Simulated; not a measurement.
# HoS2Rb, r2SCAN: a self-consistent calculation at fixed positions

Program: an electronic-structure code (development build), plane waves with its own PAW datasets. The cell is strained, with displaced atoms. It was generated, and needn't be a real material.

## Input

Lengths are in Å, energies in eV and positions fractional. Keys for the starting density, mixing and convergence are left out.

```yaml
crystal:
  lattice:
    - [2.112542, 3.592775, -0.0144]
    - [-2.052832, 3.558301, -0.03004]
    - [0.009598, -2.432087, 7.853759]
  atoms:
    - { symbol: Ho, position: [0.528081, 0.505235, 0.496453] }
    - { symbol: S, position: [0.164847, 0.213467, 0.691568] }
    - { symbol: S, position: [0.775843, 0.845573, 0.317634] }
    - { symbol: Rb, position: [0.949834, 0.982553, 0.043946] }
kpoints:
  mp_grid: { grid: [5, 5, 3], shift: [0.0, 0.5, 0.0] }
magnetization:
  spin_polarized: false
scf:
  occupations: { method: fermi_dirac, width: 0.0349 }
  lower_state_search: standard
hamiltonian:
  pseudopotentials: { kind: paw }
  xc: r2scan
basis:
  ecutwfc: 500
```

## Result

- Free energy: -16424.5198 eV per cell, -4106.1299 eV per atom (its zero depends on the PAW datasets)
- Energy extrapolated to zero smearing: -16424.4718 eV per cell
- Valence electrons: 42
- k-points at the start of the run: 38
- Spin: not polarised

Electrons near each atom are the smooth valence density's integral over a sphere (radii in Å: Ho 1.40, S 1.32, Rb 1.40). The spheres may overlap, only waves up to 11 Å⁻¹ are summed, and the values aren't ionic charges.

| Atom | Electrons |
|---|---|
| Ho 1 | 18.84 |
| S 2 | 5.32 |
| S 3 | 5.44 |
| Rb 4 | 7.50 |

Long-wave Fourier components of the smooth valence density, as the integral over the cell of the density times exp(-iG·r), in electrons:

| h k l | d, Å | Re | Im |
|---|---|---|---|
| 0 0 1 | 7.838 | -16.0 | -2.37 |
| 0 0 2 | 3.919 | 14.8 | -1.84 |
| 1 0 0 | 3.583 | -7.51 | 4.71 |
| 1 1 -1 | 3.541 | -13.1 | 6.56 |
| 0 1 0 | 3.526 | -7.06 | 0.54 |
| 1 0 -1 | 3.464 | 12.0 | -1.63 |
| 0 1 -1 | 3.431 | 12.6 | 2.10 |
| 1 1 0 | 3.409 | 14.0 | -1.04 |
| 1 0 1 | 3.086 | 22.0 | -1.27 |
| 1 1 -2 | 3.072 | 21.3 | 0.39 |
| 0 1 1 | 3.036 | 21.5 | -1.66 |
| 1 0 -2 | 2.871 | -8.17 | 6.39 |
| 0 1 -2 | 2.863 | -8.15 | 3.14 |
| 1 1 1 | 2.829 | -4.53 | 2.91 |

This state isn't known to be the ground state. Spin polarisation was switched off, and a magnetic state may lie much lower.
